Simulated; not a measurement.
# Ca2Cd2F8O4, PBE: a self-consistent calculation at fixed positions

Program: an electronic-structure code (development build), plane waves with its own PAW datasets. The cell is a known structure type with other elements put in, then strained and with its atoms displaced. It was generated, and needn't be a real material.

## Input

Lengths are in Å, energies in eV and positions fractional. Keys for the starting density, mixing and convergence are left out.

```yaml
crystal:
  lattice:
    - [5.092678, 0.110247, 0.068361]
    - [-2.266447, 6.475727, -0.029384]
    - [-0.552787, -1.692759, 6.814128]
  atoms:
    - { symbol: Ca, position: [0.343749, 0.414584, 0.236923] }
    - { symbol: Ca, position: [0.644495, 0.610906, 0.792944] }
    - { symbol: Cd, position: [0.004931, 0.828381, 0.337479] }
    - { symbol: Cd, position: [0.969592, 0.163993, 0.684114] }
    - { symbol: F, position: [0.241437, 0.679916, 0.282061] }
    - { symbol: F, position: [0.800719, 0.325194, 0.725762] }
    - { symbol: F, position: [0.208392, 0.029926, 0.219454] }
    - { symbol: F, position: [0.795379, 0.979934, 0.805924] }
    - { symbol: F, position: [0.735129, 0.665195, 0.120823] }
    - { symbol: F, position: [0.262989, 0.34906, 0.870432] }
    - { symbol: F, position: [0.232661, 0.385201, 0.552068] }
    - { symbol: F, position: [0.769993, 0.618534, 0.47742] }
    - { symbol: O, position: [0.760948, 0.237971, 0.121655] }
    - { symbol: O, position: [0.210224, 0.738541, 0.841096] }
    - { symbol: O, position: [0.213694, 0.991783, 0.563544] }
    - { symbol: O, position: [0.784847, 0.014264, 0.38739] }
kpoints:
  mp_grid: { grid: [4, 3, 3], shift: [0.0, 0.5, 0.0] }
magnetization:
  spin_polarized: false
scf:
  occupations: { method: fermi_dirac }
  lower_state_search: "off"
hamiltonian:
  pseudopotentials: { kind: paw }
  xc: pbe
basis:
  ecutwfc: 420
```

## Result

- Free energy: -28859.3789 eV per cell, -1803.7112 eV per atom (its zero depends on the PAW datasets)
- Energy extrapolated to zero smearing: -28859.0276 eV per cell
- Valence electrons: 140
- k-points at the start of the run: 19
- Spin: not polarised

Electrons near each atom are the smooth valence density's integral over a sphere (radii in Å: Ca 1.40, Cd 1.40, F 0.96, O 0.95). The spheres may overlap, only waves up to 11 Å⁻¹ are summed, and the values aren't ionic charges.

| Atom | Electrons |
|---|---|
| Ca 1 | 8.51 |
| Ca 2 | 8.42 |
| Cd 3 | 20.55 |
| Cd 4 | 21.19 |
| F 5 | 6.82 |
| F 6 | 7.02 |
| F 7 | 6.73 |
| F 8 | 6.84 |
| F 9 | 6.77 |
| F 10 | 6.79 |
| F 11 | 6.69 |
| F 12 | 6.71 |
| O 13 | 5.17 |
| O 14 | 5.19 |
| O 15 | 5.54 |
| O 16 | 5.41 |

Long-wave Fourier components of the smooth valence density, as its integral over the cell times exp(-iG·r), in electrons:

| h k l | d, Å | Re | Im |
|---|---|---|---|
| 0 0 1 | 6.821 | -18.4 | 1.44 |
| 0 1 0 | 6.334 | 5.45 | 1.44 |
| 0 1 -1 | 5.319 | -37.8 | -0.12 |
| 1 0 0 | 4.793 | 34.2 | 1.96 |
| 1 -1 0 | 4.634 | 29.6 | 4.37 |
| 1 0 -1 | 4.218 | -5.51 | 0.23 |
| 0 1 1 | 4.170 | 17.3 | -3.58 |
| 1 -1 1 | 3.898 | -34.8 | 1.48 |
| 1 -1 -1 | 3.771 | 20.9 | 4.53 |
| 1 0 1 | 3.680 | -29.9 | 5.61 |
| 0 0 2 | 3.411 | -35.7 | 5.44 |
| 0 1 -2 | 3.357 | 22.1 | -0.01 |
| 1 1 0 | 3.327 | 20.9 | 2.29 |
| 1 1 -1 | 3.298 | -27.2 | -1.57 |

This state isn't known to be the ground state.
